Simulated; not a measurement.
# Ti3Ag, a composed functional: a self-consistent calculation at fixed positions

Program: an electronic-structure code (development build), plane waves with its own PAW datasets. The cell matches entry 1509562 of the Crystallography Open Database, at 1.042 times its volume per atom.

## Input

Lengths are in Å, energies in eV and positions fractional. Keys for the starting density, mixing and convergence are left out.

```yaml
crystal:
  lattice:
    - [4.244673, 0.0, 0.0]
    - [0.0, 4.244673, 0.0]
    - [0.0, 0.0, 4.004409]
  atoms:
    - { symbol: Ti, position: [0.0, 0.5, 0.5], spin: 1.0 }
    - { symbol: Ti, position: [0.5, 0.0, 0.5], spin: 1.0 }
    - { symbol: Ag, position: [0.0, 0.0, 0.0] }
    - { symbol: Ti, position: [0.5, 0.5, 0.0], spin: 1.0 }
kpoints:
  mp_grid: { grid: [4, 4, 5], shift: [0, 0, 0] }
magnetization:
  spin_polarized: true
scf:
  occupations: { method: fermi_dirac, width: 0.0405 }
hamiltonian:
  pseudopotentials: { kind: paw }
  xc: { preset: r2scan0, exx: 0.217 }
basis:
  ecutwfc: 500
```

## Result

- Free energy: -15112.4980 eV per cell, -3778.1245 eV per atom (its zero depends on the PAW datasets)
- Energy extrapolated to zero smearing: -15112.4972 eV per cell
- Valence electrons: 55
- k-points at the start of the run: 18
- Spin: collinear
- Total spin moment of the cell: about 5.7 μB

Electrons near each atom are the smooth valence density's integral over a sphere (radii in Å: Ti 1.40, Ag 1.40). The spheres may overlap, only waves up to 11 Å⁻¹ are summed, and the values aren't ionic charges. The spin moments are the program's own, from other spheres that don't overlap.

| Atom | Electrons | Spin moment, μB |
|---|---|---|
| Ti 1 | 10.75 | 1.46 |
| Ti 2 | 10.75 | 1.46 |
| Ag 3 | 18.32 | 0.14 |
| Ti 4 | 10.77 | 1.42 |

Long-wave Fourier components of the smooth valence density, as its integral over the cell times exp(-iG·r), in electrons:

| h k l | d, Å | Re | Im |
|---|---|---|---|
| 0 1 0 | 4.245 | 6.21 | 0.00 |
| 1 0 0 | 4.245 | 6.21 | 0.00 |
| 0 0 1 | 4.004 | 6.16 | 0.00 |
| 1 1 0 | 3.001 | 5.45 | 0.00 |
| 1 -1 0 | 3.001 | 5.45 | 0.00 |
| 0 1 1 | 2.913 | 5.39 | 0.00 |
| 0 1 -1 | 2.913 | 5.39 | 0.00 |
| 1 0 1 | 2.913 | 5.39 | 0.00 |
| 1 0 -1 | 2.913 | 5.39 | 0.00 |
| 1 1 1 | 2.402 | 27.9 | 0.00 |
| 1 1 -1 | 2.402 | 27.9 | 0.00 |
| 1 -1 1 | 2.402 | 27.9 | 0.00 |
| 1 -1 -1 | 2.402 | 27.9 | 0.00 |
| 0 2 0 | 2.122 | 24.6 | 0.00 |

This state isn't known to be the ground state.
